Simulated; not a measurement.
# CuF2, r2SCAN with spin-orbit coupling: a self-consistent calculation at fixed positions

Program: an electronic-structure code (development build), plane waves with its own PAW datasets. The cell is a known structure type with other elements put in, at an estimated volume. It was generated, and needn't be a real material.

## Input

Lengths are in Å, energies in eV and positions fractional. Keys for the starting density, mixing and convergence are left out.

```yaml
crystal:
  lattice:
    - [0.0, 2.51574, 2.51574]
    - [2.51574, 0.0, 2.51574]
    - [2.51574, 2.51574, 0.0]
  atoms:
    - { symbol: Cu, position: [0.0, 0.0, 0.0], spin: 1, spin_axis: [0.62437, -0.62754, 0.46514] }
    - { symbol: F, position: [0.25, 0.25, 0.25] }
    - { symbol: F, position: [0.75, 0.75, 0.75] }
kpoints:
  mp_grid: { grid: [6, 6, 6], shift: [0.0, 0.0, 0.0] }
magnetization:
  noncollinear: true
  spin_orbit: true
scf:
  occupations: { method: fermi_dirac }
hamiltonian:
  pseudopotentials: { kind: paw_fr }
  xc: r2scan
basis:
  ecutwfc: 500
```

## Result

- Free energy: -8247.7711 eV per cell, -2749.2570 eV per atom (its zero depends on the PAW datasets)
- Energy extrapolated to zero smearing: -8247.7403 eV per cell
- Valence electrons: 33
- k-points at the start of the run: 112
- Spin: spinor wavefunctions
- Total spin moment of the cell: about (0.6, -0.6, 0.5) μB

Electrons near each atom are the smooth valence density's integral over a sphere (radii in Å: Cu 1.40, F 0.96). The spheres may overlap, only waves up to 11 Å⁻¹ are summed, and the values aren't ionic charges. The spin moments are the program's own, under a smooth weight round each atom that overlaps its neighbours', so an atom can show some of a neighbour's spin and they needn't add up to the total.

| Atom | Electrons | Spin moment (x, y, z), μB |
|---|---|---|
| Cu 1 | 18.13 | 0.48, -0.49, 0.36 |
| F 2 | 6.73 | 0.09, -0.09, 0.07 |
| F 3 | 6.73 | 0.09, -0.09, 0.07 |

Long-wave Fourier components of the smooth valence density, as the integral over the cell of the density times exp(-iG·r), in electrons:

| h k l | d, Å | Re | Im |
|---|---|---|---|
| 0 0 1 | 2.905 | 14.2 | 0.00 |
| 0 1 0 | 2.905 | 14.2 | 0.00 |
| 1 0 0 | 2.905 | 14.2 | 0.00 |
| 1 1 1 | 2.905 | 14.2 | 0.00 |
| 0 1 1 | 2.516 | 3.37 | 0.00 |
| 1 0 1 | 2.516 | 3.37 | 0.00 |
| 1 1 0 | 2.516 | 3.37 | 0.00 |
| 0 1 -1 | 1.779 | 17.3 | 0.00 |
| 1 0 -1 | 1.779 | 17.2 | 0.00 |
| 1 1 2 | 1.779 | 17.2 | 0.00 |
| 1 2 1 | 1.779 | 17.3 | 0.00 |
| 1 -1 0 | 1.779 | 17.3 | 0.00 |
| 2 1 1 | 1.779 | 17.2 | 0.00 |
| 0 1 2 | 1.517 | 8.75 | 0.00 |

This state isn't known to be the ground state.
